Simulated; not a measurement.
# BrFeSnAu, r2SCAN: a self-consistent calculation at fixed positions

Program: an electronic-structure code (development build), plane waves with its own PAW datasets. The cell is a known structure type with other elements put in, then strained and with its atoms displaced. It was generated, and needn't be a real material.

## Input

Lengths are in Å, energies in eV and positions fractional. Keys for the starting density, mixing and convergence are left out.

```yaml
crystal:
  lattice:
    - [0.032818, 3.418796, 3.441507]
    - [3.427588, 0.02162, 3.452705]
    - [3.377856, 3.380262, 0.071352]
  atoms:
    - { symbol: Br, position: [0.543068, 0.480746, 0.524146] }
    - { symbol: Fe, position: [0.726882, 0.804534, 0.731895] }
    - { symbol: Sn, position: [0.017522, 0.948735, 0.92487] }
    - { symbol: Au, position: [0.242539, 0.276846, 0.3045] }
kpoints:
  mp_grid: { grid: [5, 5, 5], shift: [0.5, 0.0, 0.5] }
magnetization:
  spin_polarized: false
scf:
  occupations: { method: gaussian, width: 0.0912 }
  lower_state_search: "off"
hamiltonian:
  pseudopotentials: { kind: paw }
  xc: r2scan
basis:
  ecutwfc: 500
```

## Result

- Free energy: -26476.2955 eV per cell, -6619.0739 eV per atom (its zero depends on the PAW datasets)
- Energy extrapolated to zero smearing: -26476.2895 eV per cell
- Valence electrons: 56
- k-points at the start of the run: 63
- Spin: not polarised

Electrons near each atom are the smooth valence density's integral over a sphere (radii in Å: Br 1.40, Fe 1.40, Sn 1.40, Au 1.40). The spheres may overlap, only waves up to 11 Å⁻¹ are summed, and the values aren't ionic charges.

| Atom | Electrons |
|---|---|
| Br 1 | 6.15 |
| Fe 2 | 15.30 |
| Sn 3 | 12.43 |
| Au 4 | 17.95 |

Long-wave Fourier components of the smooth valence density, as its integral over the cell times exp(-iG·r), in electrons:

| h k l | d, Å | Re | Im |
|---|---|---|---|
| 1 1 1 | 3.969 | 9.00 | 7.25 |
| 0 1 0 | 3.935 | 7.39 | 0.91 |
| 1 0 0 | 3.918 | 4.66 | -1.33 |
| 0 0 1 | 3.859 | -1.46 | 4.63 |
| 1 1 0 | 3.410 | -12.7 | 5.40 |
| 1 0 1 | 3.388 | -12.6 | 2.43 |
| 0 1 1 | 3.385 | -13.4 | 15.5 |
| 1 2 1 | 2.432 | 21.9 | -4.50 |
| 2 1 1 | 2.425 | 25.4 | -0.58 |
| 1 -1 0 | 2.401 | 25.3 | 3.29 |
| 1 1 2 | 2.389 | 20.2 | -1.24 |
| 0 1 -1 | 2.382 | 25.9 | -3.27 |
| 1 0 -1 | 2.374 | 25.2 | 0.10 |
| 2 2 1 | 2.077 | 0.83 | 6.78 |

This state isn't known to be the ground state.
